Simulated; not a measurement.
# Li4Sn2CuHg, r2SCAN0: a self-consistent calculation at fixed positions

Program: an electronic-structure code (development build), plane waves with its own PAW datasets. The cell is a crystal's, with a point defect. It was generated, and needn't be a real material.

## Input

Lengths are in Å, energies in eV and positions fractional. Keys for the starting density, mixing and convergence are left out.

```yaml
crystal:
  lattice:
    - [-3.168902, 0.102611, 3.238392]
    - [3.180358, -0.109601, 3.249848]
    - [-0.212212, 6.689488, -0.00699]
  atoms:
    - { symbol: Li, position: [0.998445, 0.000507, 0.489931] }
    - { symbol: Li, position: [0.459241, 0.463968, 0.944603] }
    - { symbol: Sn, position: [0.000236, 0.038838, 0.032307] }
    - { symbol: Sn, position: [0.527949, 0.508973, 0.495371] }
    - { symbol: Cu, position: [0.956721, 0.471523, 0.730285] }
    - { symbol: Hg, position: [0.467283, 0.9733, 0.228316] }
    - { symbol: Li, position: [0.000343, 0.469665, 0.251987] }
    - { symbol: Li, position: [0.492824, 0.976906, 0.750685] }
kpoints:
  mp_grid: { grid: [2, 2, 2], shift: [0, 0, 0] }
magnetization:
  spin_polarized: false
scf:
  occupations: { method: gaussian, width: 0.0165 }
hamiltonian:
  pseudopotentials: { kind: paw }
  xc: r2scan0
basis:
  ecutwfc: 500
```

## Result

The hybrid ran on the mesh above. Its free energy and density were then corrected to a 4×4×3 mesh, by adding the change that an r2SCAN run showed between the two meshes.

- Free energy: -33353.3682 eV per cell, -4169.1710 eV per atom (its zero depends on the PAW datasets)
- Valence electrons: 79
- k-points at the start of the run: 8
- Spin: not polarised

Electrons near each atom are the smooth valence density's integral over a sphere (radii in Å: Li 1.40, Sn 1.40, Cu 1.40, Hg 1.40). The spheres may overlap, only waves up to 11 Å⁻¹ are summed, and the values aren't ionic charges.

| Atom | Electrons |
|---|---|
| Li 1 | 2.67 |
| Li 2 | 2.68 |
| Sn 3 | 12.43 |
| Sn 4 | 12.37 |
| Cu 5 | 18.40 |
| Hg 6 | 18.83 |
| Li 7 | 2.91 |
| Li 8 | 2.70 |

Long-wave Fourier components of the smooth valence density, as its integral over the cell times exp(-iG·r), in electrons:

| h k l | d, Å | Re | Im |
|---|---|---|---|
| 0 0 1 | 6.679 | -0.20 | -2.16 |
| 0 1 0 | 4.542 | -0.99 | -2.92 |
| 1 0 0 | 4.526 | 0.77 | 2.43 |
| 0 1 -1 | 3.843 | 14.9 | 25.9 |
| 1 0 1 | 3.828 | 4.44 | 19.8 |
| 0 1 1 | 3.675 | 22.8 | -30.5 |
| 1 0 -1 | 3.671 | 17.9 | -25.7 |
| 0 0 2 | 3.339 | -11.3 | -8.84 |
| 1 1 0 | 3.244 | -9.20 | -15.5 |
| 1 -1 0 | 3.170 | -11.2 | -0.20 |
| 1 -1 1 | 2.939 | 1.08 | -0.48 |
| 1 1 -1 | 2.920 | -1.52 | 3.84 |
| 1 1 1 | 2.916 | 0.70 | -2.07 |
| 1 -1 -1 | 2.794 | -1.61 | 6.44 |

This state isn't known to be the ground state.
